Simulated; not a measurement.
# I2Se4Al2, PBEsol: a self-consistent calculation at fixed positions

Program: an electronic-structure code (development build), plane waves with its own PAW datasets. The cell is a known structure type with other elements put in, then strained and with its atoms displaced. It was generated, and needn't be a real material.

## Input

Lengths are in Å, energies in eV and positions fractional. Keys for the starting density, mixing and convergence are left out.

```yaml
crystal:
  lattice:
    - [-0.036088, 6.613062, -0.029569]
    - [6.529991, -0.036088, -0.074664]
    - [3.314333, 3.315172, -5.925878]
  atoms:
    - { symbol: I, position: [0.987455, 0.040683, 0.997325] }
    - { symbol: I, position: [0.75183, 0.222867, 0.480534] }
    - { symbol: Se, position: [0.362673, 0.426446, 0.781292] }
    - { symbol: Se, position: [0.622632, 0.139009, 0.198665] }
    - { symbol: Se, position: [0.824505, 0.831294, 0.784889] }
    - { symbol: Se, position: [0.170551, 0.671543, 0.201851] }
    - { symbol: Al, position: [0.533941, 0.491779, 0.008793] }
    - { symbol: Al, position: [0.294187, 0.770126, 0.542683] }
kpoints:
  mp_grid: { grid: [3, 3, 3], shift: [0.5, 0.0, 0.0] }
magnetization:
  spin_polarized: false
scf:
  occupations: { method: methfessel_paxton, width: 0.0444 }
  lower_state_search: "off"
hamiltonian:
  pseudopotentials: { kind: paw }
  xc: pbesol
basis:
  ecutwfc: 420
```

## Result

- Free energy: -37608.0521 eV per cell, -4701.0065 eV per atom (its zero depends on the PAW datasets)
- Energy extrapolated to zero smearing: -37608.0524 eV per cell
- Valence electrons: 104
- k-points at the start of the run: 14
- Spin: not polarised

Electrons near each atom are the smooth valence density's integral over a sphere (radii in Å: I 1.40, Se 1.40, Al 1.40). The spheres may overlap, only waves up to 11 Å⁻¹ are summed, and the values aren't ionic charges.

| Atom | Electrons |
|---|---|
| I 1 | 15.06 |
| I 2 | 15.01 |
| Se 3 | 15.00 |
| Se 4 | 15.14 |
| Se 5 | 14.96 |
| Se 6 | 14.75 |
| Al 7 | 2.14 |
| Al 8 | 1.75 |

Long-wave Fourier components of the smooth valence density, as its integral over the cell times exp(-iG·r), in electrons:

| h k l | d, Å | Re | Im |
|---|---|---|---|
| 0 0 1 | 5.872 | 14.8 | -0.36 |
| 1 0 1 | 5.785 | 9.09 | -10.7 |
| 0 1 1 | 5.763 | 3.01 | 2.66 |
| 1 0 0 | 5.739 | 6.06 | 13.5 |
| 0 1 0 | 5.651 | 11.2 | -8.42 |
| 1 -1 0 | 4.672 | -1.54 | 11.0 |
| 1 1 1 | 4.620 | 1.76 | -4.78 |
| 1 -1 -1 | 3.674 | 27.7 | -45.2 |
| 1 1 2 | 3.672 | 25.1 | -42.0 |
| 1 -1 1 | 3.638 | 15.0 | 49.1 |
| 1 1 0 | 3.592 | 27.9 | 43.1 |
| 0 1 2 | 3.392 | 16.0 | -20.6 |
| 1 0 2 | 3.382 | 9.64 | 13.8 |
| 1 0 -1 | 3.355 | 11.0 | -9.71 |

This state isn't known to be the ground state.
